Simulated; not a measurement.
# Pt3Tl3Ce3, PBE: a self-consistent calculation at fixed positions

Program: an electronic-structure code (development build), plane waves with its own PAW datasets. The cell is disordered. It was generated, and needn't be a real material.

## Input

Lengths are in Å, energies in eV and positions fractional. Keys for the starting density, mixing and convergence are left out.

```yaml
crystal:
  lattice:
    - [7.91417, 0.007711, -0.580666]
    - [-0.896843, 6.535973, 0.934913]
    - [-0.731355, 0.780254, 4.67716]
  atoms:
    - { symbol: Pt, position: [0.230311, 0.999585, 0.153436] }
    - { symbol: Tl, position: [0.496408, 0.740851, 0.511692] }
    - { symbol: Tl, position: [0.306598, 0.410643, 0.330264] }
    - { symbol: Tl, position: [0.198647, 0.689187, 0.678841] }
    - { symbol: Pt, position: [0.474626, 0.910059, 0.925998] }
    - { symbol: Pt, position: [0.980566, 0.487508, 0.032695] }
    - { symbol: Ce, position: [0.889782, 0.110606, 0.705479] }
    - { symbol: Ce, position: [0.828214, 0.718305, 0.349596] }
    - { symbol: Ce, position: [0.605042, 0.327998, 0.046652] }
kpoints:
  mp_grid: { grid: [3, 3, 4], shift: [0.0, 0.0, 0.0] }
magnetization:
  spin_polarized: false
scf:
  occupations: { method: fermi_dirac }
  lower_state_search: "off"
hamiltonian:
  pseudopotentials: { kind: paw }
  xc: pbe
basis:
  ecutwfc: 420
```

## Result

- Free energy: -91627.8664 eV per cell, -10180.8740 eV per atom (its zero depends on the PAW datasets)
- Energy extrapolated to zero smearing: -91627.4616 eV per cell
- Valence electrons: 129
- k-points at the start of the run: 19
- Spin: not polarised

Electrons near each atom are the smooth valence density's integral over a sphere (radii in Å: Pt 1.40, Tl 1.40, Ce 1.40). The spheres may overlap, only waves up to 11 Å⁻¹ are summed, and the values aren't ionic charges.

| Atom | Electrons |
|---|---|
| Pt 1 | 16.88 |
| Tl 2 | 11.71 |
| Tl 3 | 11.40 |
| Tl 4 | 11.59 |
| Pt 5 | 17.05 |
| Pt 6 | 16.96 |
| Ce 7 | 9.29 |
| Ce 8 | 9.40 |
| Ce 9 | 9.34 |

Long-wave Fourier components of the smooth valence density, as its integral over the cell times exp(-iG·r), in electrons:

| h k l | d, Å | Re | Im |
|---|---|---|---|
| 1 0 0 | 7.711 | -5.26 | -17.7 |
| 0 1 0 | 6.300 | 0.36 | 17.7 |
| 1 -1 0 | 5.079 | -22.2 | 1.93 |
| 1 1 0 | 4.701 | -9.75 | -15.5 |
| 0 0 1 | 4.468 | 17.3 | -8.36 |
| 0 1 1 | 4.291 | -1.20 | -6.15 |
| 1 0 -1 | 4.229 | 10.5 | 0.76 |
| 1 -1 -1 | 4.193 | -6.12 | 0.20 |
| 2 0 0 | 3.856 | 6.90 | 10.3 |
| 1 0 1 | 3.583 | -3.96 | -2.54 |
| 1 1 1 | 3.423 | -17.0 | -1.30 |
| 2 -1 0 | 3.410 | -5.44 | -5.21 |
| 2 -1 -1 | 3.277 | 9.43 | -3.03 |
| 2 0 -1 | 3.238 | 12.9 | -19.9 |

This state isn't known to be the ground state.
